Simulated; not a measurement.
# Rb2CdF6, a composed functional: a self-consistent calculation at fixed positions

Program: an electronic-structure code (development build), plane waves with its own PAW datasets. The cell is a known structure type with other elements put in, at an estimated volume. It was generated, and needn't be a real material.

## Input

Lengths are in Å, energies in eV and positions fractional. Keys for the starting density, mixing and convergence are left out.

```yaml
crystal:
  lattice:
    - [0.0, 4.322577, 4.322577]
    - [4.322577, 0.0, 4.322577]
    - [4.322577, 4.322577, 0.0]
  atoms:
    - { symbol: Rb, position: [0.25, 0.25, 0.25] }
    - { symbol: Rb, position: [0.75, 0.75, 0.75] }
    - { symbol: Cd, position: [0.0, 0.0, 0.0] }
    - { symbol: F, position: [0.795, 0.205, 0.205] }
    - { symbol: F, position: [0.205, 0.795, 0.205] }
    - { symbol: F, position: [0.205, 0.795, 0.795] }
    - { symbol: F, position: [0.795, 0.205, 0.795] }
    - { symbol: F, position: [0.205, 0.205, 0.795] }
    - { symbol: F, position: [0.795, 0.795, 0.205] }
kpoints:
  mp_grid: { grid: [4, 4, 4], shift: [0.0, 0.0, 0.0] }
magnetization:
  spin_polarized: false
scf:
  occupations: { method: fermi_dirac, width: 0.0338 }
  lower_state_search: "off"
hamiltonian:
  pseudopotentials: { kind: paw }
  xc: { exchange: r2scan, correlation: pbe }
basis:
  ecutwfc: 500
```

## Result

- Free energy: -19678.4884 eV per cell, -2186.4987 eV per atom (its zero depends on the PAW datasets)
- Energy extrapolated to zero smearing: -19678.4588 eV per cell
- Valence electrons: 80
- k-points at the start of the run: 8
- Spin: not polarised

Electrons near each atom are the smooth valence density's integral over a sphere (radii in Å: Rb 1.40, Cd 1.40, F 0.96). The spheres may overlap, only waves up to 11 Å⁻¹ are summed, and the values aren't ionic charges.

| Atom | Electrons |
|---|---|
| Rb 1 | 7.46 |
| Rb 2 | 7.46 |
| Cd 3 | 21.95 |
| F 4 | 6.84 |
| F 5 | 6.84 |
| F 6 | 6.84 |
| F 7 | 6.84 |
| F 8 | 6.84 |
| F 9 | 6.84 |

Long-wave Fourier components of the smooth valence density, as its integral over the cell times exp(-iG·r), in electrons:

| h k l | d, Å | Re | Im |
|---|---|---|---|
| 0 0 1 | 4.991 | 27.6 | 0.00 |
| 0 1 0 | 4.991 | 27.6 | 0.00 |
| 1 0 0 | 4.991 | 27.6 | 0.00 |
| 1 1 1 | 4.991 | 27.6 | 0.00 |
| 0 1 1 | 4.323 | 18.7 | 0.00 |
| 1 0 1 | 4.323 | 18.7 | 0.00 |
| 1 1 0 | 4.323 | 18.7 | 0.00 |
| 0 1 -1 | 3.057 | 14.3 | 0.00 |
| 1 0 -1 | 3.057 | 14.3 | 0.00 |
| 1 1 2 | 3.057 | 14.3 | 0.00 |
| 1 2 1 | 3.057 | 14.3 | 0.00 |
| 1 -1 0 | 3.057 | 14.3 | 0.00 |
| 2 1 1 | 3.057 | 14.3 | 0.00 |
| 0 1 2 | 2.607 | 10.0 | 0.00 |

This state isn't known to be the ground state.
